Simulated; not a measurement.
# Mn2F4, BLYP: a self-consistent calculation at fixed positions

Program: an electronic-structure code (development build), plane waves with its own PAW datasets. The cell is strained, with displaced atoms. It was generated, and needn't be a real material.

## Input

Lengths are in Å, energies in eV and positions fractional. Keys for the starting density, mixing and convergence are left out.

```yaml
crystal:
  lattice:
    - [4.810923, -0.087228, -0.018007]
    - [-0.087228, 4.775177, 0.058902]
    - [-0.012232, 0.040011, 3.254665]
  atoms:
    - { symbol: Mn, position: [0.980915, 0.034359, 0.946382], spin: 4.5 }
    - { symbol: Mn, position: [0.465455, 0.499609, 0.547118], spin: -4.5 }
    - { symbol: F, position: [0.288747, 0.358914, 0.958948] }
    - { symbol: F, position: [0.244017, 0.810982, 0.52855] }
    - { symbol: F, position: [0.675374, 0.658193, 0.034552] }
    - { symbol: F, position: [0.826363, 0.185003, 0.416951] }
kpoints:
  mp_grid: { grid: [4, 4, 6], shift: [0.0, 0.0, 0.0] }
magnetization:
  spin_polarized: true
  magnetic_field: 70.73
scf:
  occupations: { method: fermi_dirac }
hamiltonian:
  pseudopotentials: { kind: paw }
  xc: blyp
basis:
  ecutwfc: 420
```

## Result

- Free energy: -11057.2759 eV per cell, -1842.8793 eV per atom (its zero depends on the PAW datasets)
- Energy extrapolated to zero smearing: -11057.2739 eV per cell
- Valence electrons: 58
- k-points at the start of the run: 52
- Spin: collinear
- Total spin moment of the cell: about 0.0 μB

Electrons near each atom are the smooth valence density's integral over a sphere (radii in Å: Mn 1.40, F 0.96). The spheres may overlap, only waves up to 11 Å⁻¹ are summed, and the values aren't ionic charges. The spin moments are the program's own, from other spheres that don't overlap.

| Atom | Electrons | Spin moment, μB |
|---|---|---|
| Mn 1 | 14.33 | 3.82 |
| Mn 2 | 15.26 | -3.51 |
| F 3 | 6.86 | -0.06 |
| F 4 | 6.75 | -0.03 |
| F 5 | 6.75 | -0.05 |
| F 6 | 6.78 | 0.09 |

Long-wave Fourier components of the smooth valence density, as its integral over the cell times exp(-iG·r), in electrons:

| h k l | d, Å | Re | Im |
|---|---|---|---|
| 1 0 0 | 4.808 | -1.06 | -2.42 |
| 0 1 0 | 4.772 | -2.91 | -2.18 |
| 1 -1 0 | 3.450 | 23.3 | 10.0 |
| 1 1 0 | 3.327 | 26.3 | -1.45 |
| 0 0 1 | 3.254 | 0.38 | 5.09 |
| 0 1 1 | 2.719 | 8.10 | -2.80 |
| 1 0 -1 | 2.703 | 6.71 | 4.44 |
| 1 0 1 | 2.686 | 18.1 | 3.31 |
| 0 1 -1 | 2.658 | 9.11 | -1.54 |
| 2 0 0 | 2.404 | 2.39 | 7.85 |
| 1 -1 -1 | 2.394 | 15.2 | -5.02 |
| 0 2 0 | 2.386 | 7.53 | -3.54 |
| 1 -1 1 | 2.341 | 15.0 | 7.18 |
| 1 1 1 | 2.341 | -15.3 | 2.52 |

This state isn't known to be the ground state.
